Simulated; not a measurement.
# Lu3K3S6, LDA: a self-consistent calculation at fixed positions

Program: an electronic-structure code (development build), plane waves with its own PAW datasets. The cell is a slab in vacuum. It was generated, and needn't be a real material.

## Input

Lengths are in Å, energies in eV and positions fractional. Keys for the starting density, mixing and convergence are left out.

```yaml
crystal:
  lattice:
    - [7.498542, 0.0, 0.0]
    - [1.0214, -3.702655, 0.0]
    - [0.0, 0.0, 20.148832]
  atoms:
    - { symbol: Lu, position: [0.468751, 0.454568, 0.028328] }
    - { symbol: Lu, position: [0.453389, 0.004202, 0.201568] }
    - { symbol: Lu, position: [0.370518, 0.539996, 0.354241] }
    - { symbol: K, position: [0.90559, 0.696345, 0.097002] }
    - { symbol: K, position: [0.894646, 0.301482, 0.271354] }
    - { symbol: K, position: [0.856158, 0.749426, 0.432372] }
    - { symbol: S, position: [0.62754, 0.357997, 0.134014] }
    - { symbol: S, position: [0.570599, 0.868812, 0.307985] }
    - { symbol: S, position: [0.496785, 0.495404, 0.472432] }
    - { symbol: S, position: [0.283272, 0.074188, 0.054913] }
    - { symbol: S, position: [0.228701, 0.585445, 0.231981] }
    - { symbol: S, position: [0.151612, 0.112298, 0.392134] }
kpoints:
  mp_grid: { grid: [3, 5, 1], shift: [0.5, 0.5, 0.0] }
magnetization:
  spin_polarized: false
scf:
  occupations: { method: fermi_dirac }
  lower_state_search: "off"
hamiltonian:
  pseudopotentials: { kind: paw }
  xc: lda
basis:
  ecutwfc: 420
```

## Result

- Free energy: -53200.1446 eV per cell, -4433.3454 eV per atom (its zero depends on the PAW datasets)
- Energy extrapolated to zero smearing: -53200.0542 eV per cell
- Valence electrons: 138
- k-points at the start of the run: 8
- Spin: not polarised

Electrons near each atom are the smooth valence density's integral over a sphere (radii in Å: Lu 1.40, K 1.40, S 1.32). The spheres may overlap, only waves up to 11 Å⁻¹ are summed, and the values aren't ionic charges.

| Atom | Electrons |
|---|---|
| Lu 1 | 23.15 |
| Lu 2 | 23.19 |
| Lu 3 | 23.17 |
| K 4 | 7.87 |
| K 5 | 7.88 |
| K 6 | 7.86 |
| S 7 | 5.53 |
| S 8 | 5.61 |
| S 9 | 5.07 |
| S 10 | 5.48 |
| S 11 | 5.43 |
| S 12 | 5.35 |

Long-wave Fourier components of the smooth valence density, as its integral over the cell times exp(-iG·r), in electrons:

| h k l | d, Å | Re | Im |
|---|---|---|---|
| 0 0 1 | 20.149 | 12.1 | -87.5 |
| 0 0 2 | 10.074 | -2.52 | 2.49 |
| 1 0 0 | 7.229 | -53.9 | -21.4 |
| 1 0 1 | 6.804 | -32.9 | 32.2 |
| 1 0 -1 | 6.804 | -2.37 | -30.3 |
| 0 0 3 | 6.716 | 20.4 | -21.6 |
| 1 0 2 | 5.873 | 9.23 | 10.8 |
| 1 0 -2 | 5.873 | -11.9 | -2.11 |
| 0 0 4 | 5.037 | 5.09 | -6.96 |
| 1 0 3 | 4.920 | -13.5 | -16.7 |
| 1 0 -3 | 4.920 | -11.1 | -17.4 |
| 1 0 4 | 4.133 | -17.1 | 5.82 |
| 1 0 -4 | 4.133 | -7.59 | 1.35 |
| 0 0 5 | 4.030 | 25.2 | -12.4 |

This state isn't known to be the ground state.
